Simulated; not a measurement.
# O8C4H4, LDA: a self-consistent calculation at fixed positions

Program: an electronic-structure code (development build), plane waves with its own PAW datasets. The cell is a slab in vacuum. It was generated, and needn't be a real material.

## Input

Lengths are in Å, energies in eV and positions fractional. Keys for the starting density, mixing and convergence are left out.

```yaml
crystal:
  lattice:
    - [8.025815, 0.0, 0.0]
    - [1.674741, -5.178368, 0.0]
    - [0.0, 0.0, 19.26929846]
  atoms:
    - { symbol: O, position: [0.303652, 0.08718, 0.55555544] }
    - { symbol: O, position: [0.951564, 0.54598, 0.48769011] }
    - { symbol: O, position: [0.32165, 0.626112, 0.44111622] }
    - { symbol: O, position: [0.686666, 0.165941, 0.51921609] }
    - { symbol: O, position: [0.325663, 0.108174, 0.44343957] }
    - { symbol: O, position: [0.659665, 0.651868, 0.5219107] }
    - { symbol: O, position: [0.293453, 0.589639, 0.55888379] }
    - { symbol: O, position: [0.953379, 0.038997, 0.48496156] }
    - { symbol: C, position: [0.310463, 0.207948, 0.5004985] }
    - { symbol: C, position: [0.810973, 0.510929, 0.50354142] }
    - { symbol: C, position: [0.328208, 0.482217, 0.50063423] }
    - { symbol: C, position: [0.802021, 0.1803, 0.50321008] }
    - { symbol: H, position: [0.328103, 0.939566, 0.44777391] }
    - { symbol: H, position: [0.674213, 0.802264, 0.52287178] }
    - { symbol: H, position: [0.294628, 0.765043, 0.558275] }
    - { symbol: H, position: [0.935879, 0.861427, 0.49470409] }
kpoints:
  mp_grid: { grid: [3, 4, 1], shift: [0.5, 0.5, 0.0] }
magnetization:
  spin_polarized: false
scf:
  occupations: { method: fermi_dirac }
  lower_state_search: "off"
hamiltonian:
  pseudopotentials: { kind: paw }
  xc: lda
efield:
  axis: 3
  dipole_correction: true
basis:
  ecutwfc: 420
```

## Result

- Free energy: -5466.1567 eV per cell, -341.6348 eV per atom (its zero depends on the PAW datasets)
- Energy extrapolated to zero smearing: -5466.1567 eV per cell
- Valence electrons: 68
- k-points at the start of the run: 6
- Spin: not polarised

Electrons near each atom are the smooth valence density's integral over a sphere (radii in Å: O 0.95, C 1.06, H 0.66). The spheres may overlap, only waves up to 11 Å⁻¹ are summed, and the values aren't ionic charges.

| Atom | Electrons |
|---|---|
| O 1 | 5.90 |
| O 2 | 5.90 |
| O 3 | 5.69 |
| O 4 | 6.41 |
| O 5 | 6.24 |
| O 6 | 6.19 |
| O 7 | 6.12 |
| O 8 | 6.06 |
| C 9 | 5.78 |
| C 10 | 5.43 |
| C 11 | 5.15 |
| C 12 | 6.72 |
| H 13 | 1.19 |
| H 14 | 1.37 |
| H 15 | 1.06 |
| H 16 | 0.90 |

Long-wave Fourier components of the smooth valence density, as its integral over the cell times exp(-iG·r), in electrons:

| h k l | d, Å | Re | Im |
|---|---|---|---|
| 0 0 1 | 19.269 | -65.4 | 0.77 |
| 0 0 2 | 9.635 | 58.2 | -1.49 |
| 1 0 0 | 7.636 | -3.69 | -8.28 |
| 1 0 1 | 7.099 | 2.08 | 5.76 |
| 1 0 -1 | 7.099 | 4.00 | 7.86 |
| 0 0 3 | 6.423 | -47.6 | 2.09 |
| 1 0 2 | 5.985 | 0.64 | -0.62 |
| 1 0 -2 | 5.985 | -3.12 | -4.84 |
| 0 1 0 | 5.178 | -2.62 | -3.39 |
| 1 1 0 | 5.072 | 1.11 | -0.38 |
| 0 1 1 | 5.001 | 2.54 | 2.93 |
| 0 1 -1 | 5.001 | 2.61 | 3.99 |
| 1 0 3 | 4.915 | -4.03 | -6.18 |
| 1 0 -3 | 4.915 | 1.41 | 0.16 |

This state isn't known to be the ground state.
